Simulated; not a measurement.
# O2S2La2Cu2, r2SCAN: a self-consistent calculation at fixed positions

Program: an electronic-structure code (development build), plane waves with its own PAW datasets. The cell is strained, with displaced atoms. It was generated, and needn't be a real material.

## Input

Lengths are in Å, energies in eV and positions fractional. Keys for the starting density, mixing and convergence are left out.

```yaml
crystal:
  lattice:
    - [3.85241, 0.003679, -0.011808]
    - [0.003679, 3.893055, -0.007821]
    - [-0.025167, -0.016668, 8.270994]
  atoms:
    - { symbol: O, position: [0.226172, 0.737085, 0.000531] }
    - { symbol: O, position: [0.756493, 0.272669, 0.99506] }
    - { symbol: S, position: [0.277318, 0.24062, 0.661197] }
    - { symbol: S, position: [0.749777, 0.72124, 0.317583] }
    - { symbol: La, position: [0.258212, 0.259394, 0.144173] }
    - { symbol: La, position: [0.739273, 0.740264, 0.848203] }
    - { symbol: Cu, position: [0.248444, 0.715089, 0.50128] }
    - { symbol: Cu, position: [0.749213, 0.219459, 0.508726] }
kpoints:
  mp_grid: { grid: [5, 5, 2], shift: [0.0, 0.5, 0.0] }
magnetization:
  spin_polarized: false
scf:
  occupations: { method: fermi_dirac, width: 0.0865 }
  lower_state_search: "off"
hamiltonian:
  pseudopotentials: { kind: paw }
  xc: r2scan
basis:
  ecutwfc: 500
```

## Result

- Free energy: -28752.8054 eV per cell, -3594.1007 eV per atom (its zero depends on the PAW datasets)
- Energy extrapolated to zero smearing: -28752.8054 eV per cell
- Valence electrons: 84
- k-points at the start of the run: 26
- Spin: not polarised

Electrons near each atom are the smooth valence density's integral over a sphere (radii in Å: O 0.95, S 1.32, La 1.40, Cu 1.40). The spheres may overlap, only waves up to 11 Å⁻¹ are summed, and the values aren't ionic charges.

| Atom | Electrons |
|---|---|
| O 1 | 5.83 |
| O 2 | 5.84 |
| S 3 | 5.60 |
| S 4 | 5.49 |
| La 5 | 8.41 |
| La 6 | 8.38 |
| Cu 7 | 18.71 |
| Cu 8 | 18.74 |

Long-wave Fourier components of the smooth valence density, as the integral over the cell of the density times exp(-iG·r), in electrons:

| h k l | d, Å | Re | Im |
|---|---|---|---|
| 0 0 1 | 8.271 | -18.6 | 1.22 |
| 0 0 2 | 4.135 | 35.3 | -2.53 |
| 0 1 0 | 3.893 | -2.76 | -0.09 |
| 1 0 0 | 3.852 | -0.28 | 0.12 |
| 0 1 -1 | 3.528 | 0.57 | -0.54 |
| 0 1 1 | 3.517 | -2.38 | 1.13 |
| 1 0 -1 | 3.500 | 4.05 | 0.78 |
| 1 0 1 | 3.484 | -2.39 | -0.34 |
| 0 1 -2 | 2.840 | 10.9 | -0.05 |
| 0 1 2 | 2.829 | -12.9 | -1.53 |
| 1 0 -2 | 2.827 | 11.0 | -1.24 |
| 1 0 2 | 2.810 | -8.48 | -0.60 |
| 0 0 3 | 2.757 | -21.3 | 3.48 |
| 1 1 0 | 2.741 | 24.5 | 5.93 |

This state isn't known to be the ground state.
